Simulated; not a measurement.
# ErNb6Sn6, PBE: a self-consistent calculation at fixed positions

Program: an electronic-structure code (development build), plane waves with its own PAW datasets. The cell is a known structure type with other elements put in, at an estimated volume. It was generated, and needn't be a real material.

## Input

Lengths are in Å, energies in eV and positions fractional. Keys for the starting density, mixing and convergence are left out.

```yaml
crystal:
  lattice:
    - [2.896812, 5.017423, 0.0]
    - [-2.896812, 5.017423, 0.0]
    - [0.0, 0.0, 9.572711]
  atoms:
    - { symbol: Er, position: [0.0, 0.0, 0.5] }
    - { symbol: Nb, position: [0.5, 0.5, 0.25074] }
    - { symbol: Nb, position: [0.5, 0.0, 0.25074] }
    - { symbol: Nb, position: [0.0, 0.5, 0.25074] }
    - { symbol: Nb, position: [0.0, 0.5, 0.74926] }
    - { symbol: Nb, position: [0.5, 0.0, 0.74926] }
    - { symbol: Nb, position: [0.5, 0.5, 0.74926] }
    - { symbol: Sn, position: [0.0, 0.0, 0.17046] }
    - { symbol: Sn, position: [0.0, 0.0, 0.82954] }
    - { symbol: Sn, position: [0.6667, 0.6666, 0.0] }
    - { symbol: Sn, position: [0.3334, 0.3333, 0.0] }
    - { symbol: Sn, position: [0.6667, 0.6666, 0.5] }
    - { symbol: Sn, position: [0.3334, 0.3333, 0.5] }
kpoints:
  mp_grid: { grid: [4, 4, 2], shift: [0.0, 0.0, 0.0] }
magnetization:
  spin_polarized: false
scf:
  occupations: { method: cold, width: 0.0805 }
  lower_state_search: "off"
hamiltonian:
  pseudopotentials: { kind: paw }
  xc: pbe
basis:
  ecutwfc: 420
```

## Result

- Free energy: -75548.1085 eV per cell, -5811.3930 eV per atom (its zero depends on the PAW datasets)
- Energy extrapolated to zero smearing: -75548.1114 eV per cell
- Valence electrons: 184
- k-points at the start of the run: 14
- Spin: not polarised

Electrons near each atom are the smooth valence density's integral over a sphere (radii in Å: Er 1.40, Nb 1.40, Sn 1.40). The spheres may overlap, only waves up to 11 Å⁻¹ are summed, and the values aren't ionic charges.

| Atom | Electrons |
|---|---|
| Er 1 | 19.96 |
| Nb 2 | 11.38 |
| Nb 3 | 11.38 |
| Nb 4 | 11.38 |
| Nb 5 | 11.38 |
| Nb 6 | 11.38 |
| Nb 7 | 11.38 |
| Sn 8 | 12.36 |
| Sn 9 | 12.36 |
| Sn 10 | 12.40 |
| Sn 11 | 12.40 |
| Sn 12 | 12.48 |
| Sn 13 | 12.48 |

Long-wave Fourier components of the smooth valence density, as its integral over the cell times exp(-iG·r), in electrons:

| h k l | d, Å | Re | Im |
|---|---|---|---|
| 0 0 1 | 9.573 | -8.66 | 0.00 |
| 0 1 0 | 5.017 | -1.64 | -0.01 |
| 1 0 0 | 5.017 | -1.64 | 0.01 |
| 1 1 0 | 5.017 | -1.63 | 0.00 |
| 0 0 2 | 4.786 | -8.97 | 0.00 |
| 0 1 1 | 4.444 | -7.44 | 0.00 |
| 0 1 -1 | 4.444 | -7.44 | 0.00 |
| 1 0 1 | 4.444 | -7.44 | 0.00 |
| 1 0 -1 | 4.444 | -7.44 | 0.00 |
| 1 1 1 | 4.444 | -7.44 | 0.00 |
| 1 1 -1 | 4.444 | -7.44 | 0.00 |
| 0 1 2 | 3.463 | 3.33 | -0.01 |
| 0 1 -2 | 3.463 | 3.33 | -0.01 |
| 1 0 2 | 3.463 | 3.33 | 0.01 |

This state isn't known to be the ground state.
